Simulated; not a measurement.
# Sn2NdNi2, r2SCAN +U: a self-consistent calculation at fixed positions

Program: an electronic-structure code (development build), plane waves with its own PAW datasets. The cell matches entry 1539403 of the Crystallography Open Database, at 0.971 times its volume per atom.

## Input

Lengths are in Å, energies in eV and positions fractional. Keys for the starting density, mixing and convergence are left out.

```yaml
crystal:
  lattice:
    - [-2.18384929, 2.18384929, 5.01032755]
    - [2.18384929, -2.18384929, 5.01032755]
    - [2.18384929, 2.18384929, -5.01032755]
  atoms:
    - { symbol: Sn, position: [0.38, 0.38, 0.0] }
    - { symbol: Sn, position: [0.62, 0.62, 0.0] }
    - { symbol: Nd, position: [0.0, 0.0, 0.0] }
    - { symbol: Ni, position: [0.75, 0.25, 0.5] }
    - { symbol: Ni, position: [0.25, 0.75, 0.5] }
kpoints:
  mp_grid: { grid: [5, 5, 6], shift: [0.5, 0.5, 0.5] }
magnetization:
  spin_polarized: true
scf:
  occupations: { method: fermi_dirac }
hamiltonian:
  pseudopotentials: { kind: paw }
  xc: r2scan
  hubbard:
    projectors: all-electron-ortho-atomic
    sites:
      - { species: Nd, l: f, u: 7.05, j: 1.0 }
      - { species: Ni, l: d, u: 2.11, j: 0.52 }
basis:
  ecutwfc: 500
```

## Result

- Free energy: -31114.2297 eV per cell, -6222.8459 eV per atom (its zero depends on the PAW datasets)
- Energy extrapolated to zero smearing: -31114.1821 eV per cell
- Valence electrons: 78
- k-points at the start of the run: 75 (the crystal's symmetry wasn't imposed)
- Spin: collinear
- Total spin moment of the cell: about 3.1 μB

Electrons near each atom are the smooth valence density's integral over a sphere (radii in Å: Sn 1.40, Nd 1.40, Ni 1.38). The spheres may overlap, only waves up to 11 Å⁻¹ are summed, and the values aren't ionic charges. The spin moments are the program's own, from other spheres that don't overlap.

| Atom | Electrons | Spin moment, μB |
|---|---|---|
| Sn 1 | 12.73 | -0.01 |
| Sn 2 | 12.73 | -0.01 |
| Nd 3 | 11.44 | 3.07 |
| Ni 4 | 17.73 | 0.00 |
| Ni 5 | 17.73 | 0.00 |

Long-wave Fourier components of the smooth valence density, as its integral over the cell times exp(-iG·r), in electrons:

| h k l | d, Å | Re | Im |
|---|---|---|---|
| 1 1 -1 | 5.010 | -20.8 | 0.00 |
| 0 1 0 | 4.004 | -5.98 | 0.00 |
| 0 1 -1 | 4.004 | -5.98 | 0.00 |
| 1 0 0 | 4.004 | -5.98 | 0.00 |
| 1 0 -1 | 4.004 | -5.98 | 0.00 |
| 0 0 1 | 3.088 | -4.40 | 0.00 |
| 1 -1 0 | 3.088 | -4.40 | 0.00 |
| 1 2 -2 | 2.653 | 14.7 | 0.00 |
| 1 2 -1 | 2.653 | 14.7 | 0.00 |
| 2 1 -1 | 2.653 | 14.7 | 0.00 |
| 2 1 -2 | 2.653 | 14.7 | 0.00 |
| 0 2 -1 | 2.629 | 31.8 | 0.00 |
| 1 1 0 | 2.629 | 31.8 | 0.00 |
| 1 1 -2 | 2.629 | 31.8 | 0.00 |

This state isn't known to be the ground state. An open f shell has many self-consistent states, and a run often ends in a higher one.
